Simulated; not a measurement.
# TeClS3Ag3, PBE0: a self-consistent calculation at fixed positions

Program: an electronic-structure code (development build), plane waves with its own PAW datasets. The cell is a known structure type with other elements put in, then strained and with its atoms displaced. It was generated, and needn't be a real material.

## Input

Lengths are in Å, energies in eV and positions fractional. Keys for the starting density, mixing and convergence are left out.

```yaml
crystal:
  lattice:
    - [3.752595, 2.141333, 3.583373]
    - [-3.756481, 2.246192, 3.523229]
    - [0.088869, -4.235515, 3.460134]
  atoms:
    - { symbol: Te, position: [0.257181, 0.259224, 0.267991] }
    - { symbol: Cl, position: [0.583783, 0.583243, 0.603112] }
    - { symbol: S, position: [0.963683, 0.462126, 0.958823] }
    - { symbol: S, position: [0.964625, 0.973037, 0.465744] }
    - { symbol: S, position: [0.464885, 0.9743, 0.967461] }
    - { symbol: Ag, position: [0.763625, 0.188389, 0.791604] }
    - { symbol: Ag, position: [0.776255, 0.769378, 0.195316] }
    - { symbol: Ag, position: [0.202324, 0.751914, 0.751793] }
kpoints:
  mp_grid: { grid: [2, 2, 2], shift: [0, 0, 0] }
magnetization:
  spin_polarized: false
scf:
  occupations: { method: fermi_dirac }
hamiltonian:
  pseudopotentials: { kind: paw }
  xc: pbe0
basis:
  ecutwfc: 420
```

## Result

The hybrid ran on the mesh above. Its free energy and density were then corrected to a 3×3×4 mesh, by adding the change that a PBE run showed between the two meshes.

- Free energy: -33551.1757 eV per cell, -4193.8970 eV per atom (its zero depends on the PAW datasets)
- Valence electrons: 98
- k-points at the start of the run: 8
- Spin: not polarised

Electrons near each atom are the smooth valence density's integral over a sphere (radii in Å: Te 1.40, Cl 1.28, S 1.32, Ag 1.40). The spheres may overlap, only waves up to 11 Å⁻¹ are summed, and the values aren't ionic charges.

| Atom | Electrons |
|---|---|
| Te 1 | 13.89 |
| Cl 2 | 6.37 |
| S 3 | 5.51 |
| S 4 | 5.51 |
| S 5 | 5.51 |
| Ag 6 | 18.47 |
| Ag 7 | 18.34 |
| Ag 8 | 18.36 |

Long-wave Fourier components of the smooth valence density, as its integral over the cell times exp(-iG·r), in electrons:

| h k l | d, Å | Re | Im |
|---|---|---|---|
| 0 1 0 | 5.575 | 7.52 | 7.95 |
| 1 0 0 | 5.546 | 8.13 | 7.92 |
| 0 0 1 | 5.420 | 8.57 | 8.56 |
| 1 1 0 | 4.140 | 2.02 | 8.27 |
| 1 0 1 | 4.114 | 2.18 | 7.98 |
| 0 1 1 | 4.018 | 1.95 | 1.13 |
| 0 1 -1 | 3.767 | 1.86 | -1.00 |
| 1 -1 0 | 3.753 | -0.30 | 1.64 |
| 1 0 -1 | 3.676 | -0.38 | 6.19 |
| 1 1 1 | 3.521 | -10.5 | 50.0 |
| 1 -1 1 | 3.134 | -13.1 | -44.0 |
| 1 1 -1 | 3.099 | -8.32 | -43.3 |
| 1 -1 -1 | 3.039 | -8.44 | 45.0 |
| 0 2 0 | 2.788 | -32.9 | -4.44 |

This state isn't known to be the ground state.
